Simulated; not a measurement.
# Rb4Pt4Ge12, PBE: a self-consistent calculation at fixed positions

Program: an electronic-structure code (development build), plane waves with its own PAW datasets. The cell is a crystal's, with a point defect. It was generated, and needn't be a real material.

## Input

Lengths are in Å, energies in eV and positions fractional. Keys for the starting density, mixing and convergence are left out.

```yaml
crystal:
  lattice:
    - [-2.398329, 7.142993, 5.369822]
    - [7.144508, -2.380633, 5.346825]
    - [2.379012, 2.361315, -5.352107]
  atoms:
    - { symbol: Rb, position: [0.00346, 0.011815, 0.018115] }
    - { symbol: Rb, position: [0.00561, 0.494093, 0.506555] }
    - { symbol: Rb, position: [0.492532, 0.993271, 0.501616] }
    - { symbol: Rb, position: [0.499615, 0.504897, 0.002589] }
    - { symbol: Pt, position: [0.329537, 0.321802, 0.359642] }
    - { symbol: Ge, position: [0.319, 0.828642, 0.851786] }
    - { symbol: Pt, position: [0.82961, 0.313991, 0.848485] }
    - { symbol: Pt, position: [0.835395, 0.823775, 0.357719] }
    - { symbol: Ge, position: [0.206265, 0.196235, 0.600469] }
    - { symbol: Ge, position: [0.203474, 0.697223, 0.095663] }
    - { symbol: Pt, position: [0.703043, 0.200508, 0.096991] }
    - { symbol: Ge, position: [0.695995, 0.698804, 0.598349] }
    - { symbol: Ge, position: [0.37854, 0.120704, 0.999708] }
    - { symbol: Ge, position: [0.375516, 0.624334, 0.492452] }
    - { symbol: Ge, position: [0.87354, 0.12849, 0.493639] }
    - { symbol: Ge, position: [0.880767, 0.62832, 0.998353] }
    - { symbol: Ge, position: [0.124112, 0.374419, 0.001759] }
    - { symbol: Ge, position: [0.128717, 0.884954, 0.51083] }
    - { symbol: Ge, position: [0.621472, 0.375644, 0.497912] }
    - { symbol: Ge, position: [0.632114, 0.877615, 0.000601] }
kpoints:
  mp_grid: { grid: [2, 2, 3], shift: [0.5, 0.0, 0.5] }
magnetization:
  spin_polarized: false
scf:
  occupations: { method: cold, width: 0.0112 }
  lower_state_search: "off"
hamiltonian:
  pseudopotentials: { kind: paw }
  xc: pbe
basis:
  ecutwfc: 420
```

## Result

- Free energy: -114703.7794 eV per cell, -5735.1890 eV per atom (its zero depends on the PAW datasets)
- Energy extrapolated to zero smearing: -114703.7789 eV per cell
- Valence electrons: 276
- k-points at the start of the run: 6
- Spin: not polarised

Electrons near each atom are the smooth valence density's integral over a sphere (radii in Å: Rb 1.40, Pt 1.40, Ge 1.40). The spheres may overlap, only waves up to 11 Å⁻¹ are summed, and the values aren't ionic charges.

| Atom | Electrons |
|---|---|
| Rb 1 | 7.51 |
| Rb 2 | 7.50 |
| Rb 3 | 7.49 |
| Rb 4 | 7.50 |
| Pt 5 | 17.02 |
| Ge 6 | 13.02 |
| Pt 7 | 17.01 |
| Pt 8 | 17.00 |
| Ge 9 | 12.73 |
| Ge 10 | 12.72 |
| Pt 11 | 16.78 |
| Ge 12 | 12.68 |
| Ge 13 | 12.73 |
| Ge 14 | 12.71 |
| Ge 15 | 12.72 |
| Ge 16 | 12.66 |
| Ge 17 | 12.72 |
| Ge 18 | 12.79 |
| Ge 19 | 12.70 |
| Ge 20 | 12.66 |

Long-wave Fourier components of the smooth valence density, as its integral over the cell times exp(-iG·r), in electrons:

| h k l | d, Å | Re | Im |
|---|---|---|---|
| 1 0 0 | 8.700 | 1.24 | 4.92 |
| 0 1 0 | 8.699 | 1.82 | -8.36 |
| 1 -1 0 | 6.741 | 0.12 | 0.18 |
| 1 0 -1 | 5.716 | 1.53 | 3.13 |
| 0 1 -1 | 5.699 | 0.27 | -2.80 |
| 1 1 0 | 5.693 | 2.52 | 3.86 |
| 0 0 1 | 5.684 | -0.38 | -3.95 |
| 1 1 -1 | 5.355 | -69.8 | -2.82 |
| 1 -1 -1 | 4.353 | -50.0 | 18.0 |
| 2 0 0 | 4.350 | -45.1 | 17.4 |
| 0 2 0 | 4.349 | -46.4 | 12.3 |
| 1 -1 1 | 4.338 | -48.4 | -12.9 |
| 2 0 -1 | 4.200 | -4.43 | -3.98 |
| 0 2 -1 | 4.186 | -0.83 | -6.49 |

This state isn't known to be the ground state.
